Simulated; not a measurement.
# N4S4SrFC4, a composed functional: a self-consistent calculation at fixed positions

Program: an electronic-structure code (development build), plane waves with its own PAW datasets. The cell is a crystal's, with a point defect. It was generated, and needn't be a real material.

## Input

Lengths are in Å, energies in eV and positions fractional. Keys for the starting density, mixing and convergence are left out.

```yaml
crystal:
  lattice:
    - [4.838702, 3.341378, 0.021586]
    - [4.620327, -3.016732, -0.069141]
    - [0.216645, -0.106066, -7.990162]
  atoms:
    - { symbol: "N", position: [0.721596, 0.161751, 0.447432] }
    - { symbol: "N", position: [0.839134, 0.279582, 0.050961] }
    - { symbol: "N", position: [0.277983, 0.835944, 0.553381] }
    - { symbol: "N", position: [0.162554, 0.720747, 0.94438] }
    - { symbol: S, position: [0.246267, 0.34612, 0.325162] }
    - { symbol: S, position: [0.65264, 0.757847, 0.172024] }
    - { symbol: S, position: [0.75845, 0.647405, 0.674791] }
    - { symbol: S, position: [0.351205, 0.241507, 0.825591] }
    - { symbol: Sr, position: [0.09797, 0.8995, 0.249783] }
    - { symbol: F, position: [0.904338, 0.093305, 0.748643] }
    - { symbol: C, position: [0.520132, 0.240014, 0.396491] }
    - { symbol: C, position: [0.757242, 0.479297, 0.099733] }
    - { symbol: C, position: [0.480697, 0.753047, 0.601113] }
    - { symbol: C, position: [0.242135, 0.520089, 0.894865] }
kpoints:
  mp_grid: { grid: [4, 4, 3], shift: [0.5, 0.0, 0.0] }
magnetization:
  spin_polarized: false
scf:
  occupations: { method: fermi_dirac }
  lower_state_search: "off"
hamiltonian:
  pseudopotentials: { kind: paw }
  xc: { exchange: r2scan, correlation: pbesol }
total_charge: 2
basis:
  ecutwfc: 500
```

## Result

- Free energy: -10558.8668 eV per cell, -754.2048 eV per atom (its zero depends on the PAW datasets)
- Energy extrapolated to zero smearing: -10558.6673 eV per cell
- Valence electrons: 75
- k-points at the start of the run: 24
- Spin: not polarised

Electrons near each atom are the smooth valence density's integral over a sphere (radii in Å: N 1.02, S 1.32, Sr 1.40, F 0.96, C 1.06). The spheres may overlap, only waves up to 11 Å⁻¹ are summed, and the values aren't ionic charges.

| Atom | Electrons |
|---|---|
| N 1 | 5.22 |
| N 2 | 5.39 |
| N 3 | 5.20 |
| N 4 | 5.33 |
| S 5 | 5.61 |
| S 6 | 5.64 |
| S 7 | 5.25 |
| S 8 | 5.43 |
| Sr 9 | 7.98 |
| F 10 | 6.41 |
| C 11 | 4.90 |
| C 12 | 5.21 |
| C 13 | 4.86 |
| C 14 | 5.19 |

Long-wave Fourier components of the smooth valence density, as its integral over the cell times exp(-iG·r), in electrons:

| h k l | d, Å | Re | Im |
|---|---|---|---|
| 0 0 1 | 7.987 | 0.06 | -1.58 |
| 1 0 0 | 5.443 | 3.67 | -0.48 |
| 0 1 0 | 5.104 | 3.64 | 0.49 |
| 1 1 0 | 4.719 | 13.3 | 0.27 |
| 1 0 -1 | 4.509 | 7.88 | 0.22 |
| 1 0 1 | 4.487 | 8.42 | 0.18 |
| 0 1 1 | 4.384 | -8.41 | -0.14 |
| 0 1 -1 | 4.222 | -7.65 | 0.22 |
| 1 1 1 | 4.124 | -0.16 | 0.12 |
| 1 1 -1 | 4.004 | -0.23 | -0.56 |
| 0 0 2 | 3.993 | -4.58 | 0.08 |
| 1 0 -2 | 3.228 | -17.8 | 0.26 |
| 1 0 2 | 3.212 | 5.57 | -0.05 |
| 0 1 2 | 3.210 | 5.22 | 0.16 |

This state isn't known to be the ground state.
